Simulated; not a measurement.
# Cr2Mn2F9, a composed functional: a self-consistent calculation at fixed positions

Program: an electronic-structure code (development build), plane waves with its own PAW datasets. The cell is a crystal's, with a point defect. It was generated, and needn't be a real material.

## Input

Lengths are in Å, energies in eV and positions fractional. Keys for the starting density, mixing and convergence are left out.

```yaml
crystal:
  lattice:
    - [4.376578, 3.138182, -0.095377]
    - [4.379488, -3.142278, 0.074729]
    - [3.152683, 0.178729, -6.83849]
  symmetry: { detect: false, time_reversal: true }
  atoms:
    - { symbol: Cr, position: [0.953815, 0.016804, 0.010988], spin: 3.0 }
    - { symbol: Cr, position: [0.06114, 0.93525, 0.493356], spin: 3.0 }
    - { symbol: Mn, position: [0.496513, 0.437964, 0.768295], spin: 4.5 }
    - { symbol: Mn, position: [0.522907, 0.50613, 0.256216], spin: 4.5 }
    - { symbol: F, position: [0.060734, 0.908553, 0.245536] }
    - { symbol: F, position: [0.73109, 0.282979, 0.032095] }
    - { symbol: F, position: [0.704461, 0.22646, 0.464938] }
    - { symbol: F, position: [0.326982, 0.668446, 0.957609] }
    - { symbol: F, position: [0.327983, 0.695126, 0.533455] }
    - { symbol: F, position: [0.30542, 0.168688, 0.860566] }
    - { symbol: F, position: [0.78167, 0.73521, 0.617132] }
    - { symbol: F, position: [0.721081, 0.779363, 0.151904] }
    - { symbol: F, position: [0.168301, 0.297954, 0.409207] }
kpoints:
  mp_grid: { grid: [4, 4, 3], shift: [0.0, 0.5, 0.5] }
magnetization:
  spin_polarized: true
scf:
  occupations: { method: fermi_dirac }
  lower_state_search: standard
hamiltonian:
  pseudopotentials: { kind: paw }
  xc:
    exchange: { pbe: { weight: 1.0, kappa: 1.065, mu: 0.1903 } }
    correlation: { pbe: 1.0 }
total_charge: 1
basis:
  ecutwfc: 420
```

## Result

- Free energy: -21784.7466 eV per cell, -1675.7497 eV per atom (its zero depends on the PAW datasets)
- Energy extrapolated to zero smearing: -21784.6607 eV per cell
- Valence electrons: 120
- k-points at the start of the run: 24
- Spin: collinear
- Total spin moment of the cell: about 6.1 μB

Electrons near each atom are the smooth valence density's integral over a sphere (radii in Å: Cr 1.40, Mn 1.40, F 0.96). The spheres may overlap, only waves up to 11 Å⁻¹ are summed, and the values aren't ionic charges. The spin moments are the program's own, from other spheres that don't overlap.

| Atom | Electrons | Spin moment, μB |
|---|---|---|
| Cr 1 | 14.82 | 2.00 |
| Cr 2 | 14.32 | 2.05 |
| Mn 3 | 14.13 | 3.73 |
| Mn 4 | 13.98 | -3.87 |
| F 5 | 6.72 | 0.01 |
| F 6 | 6.93 | 0.05 |
| F 7 | 6.68 | -0.04 |
| F 8 | 6.69 | 0.05 |
| F 9 | 6.83 | 0.04 |
| F 10 | 6.72 | 0.06 |
| F 11 | 6.66 | 0.01 |
| F 12 | 6.76 | -0.02 |
| F 13 | 6.64 | -0.01 |

Long-wave Fourier components of the smooth valence density, as its integral over the cell times exp(-iG·r), in electrons:

| h k l | d, Å | Re | Im |
|---|---|---|---|
| 0 0 1 | 6.824 | -1.44 | -7.35 |
| 0 1 0 | 4.980 | -0.65 | 2.55 |
| 1 0 0 | 4.868 | -4.87 | 0.22 |
| 1 0 1 | 4.681 | 2.49 | -2.52 |
| 0 1 1 | 4.529 | 6.81 | -10.5 |
| 1 1 1 | 4.311 | -1.74 | -8.05 |
| 1 1 0 | 3.971 | 48.3 | 5.64 |
| 0 1 -1 | 3.655 | -3.02 | -0.91 |
| 1 0 -1 | 3.498 | -11.5 | 15.3 |
| 0 0 2 | 3.412 | 13.3 | 3.07 |
| 1 1 2 | 3.387 | 14.2 | 2.88 |
| 1 0 2 | 3.296 | 50.8 | -5.59 |
| 0 1 2 | 3.160 | 48.3 | -3.55 |
| 1 -1 0 | 3.137 | 39.3 | -5.96 |

This state isn't known to be the ground state.
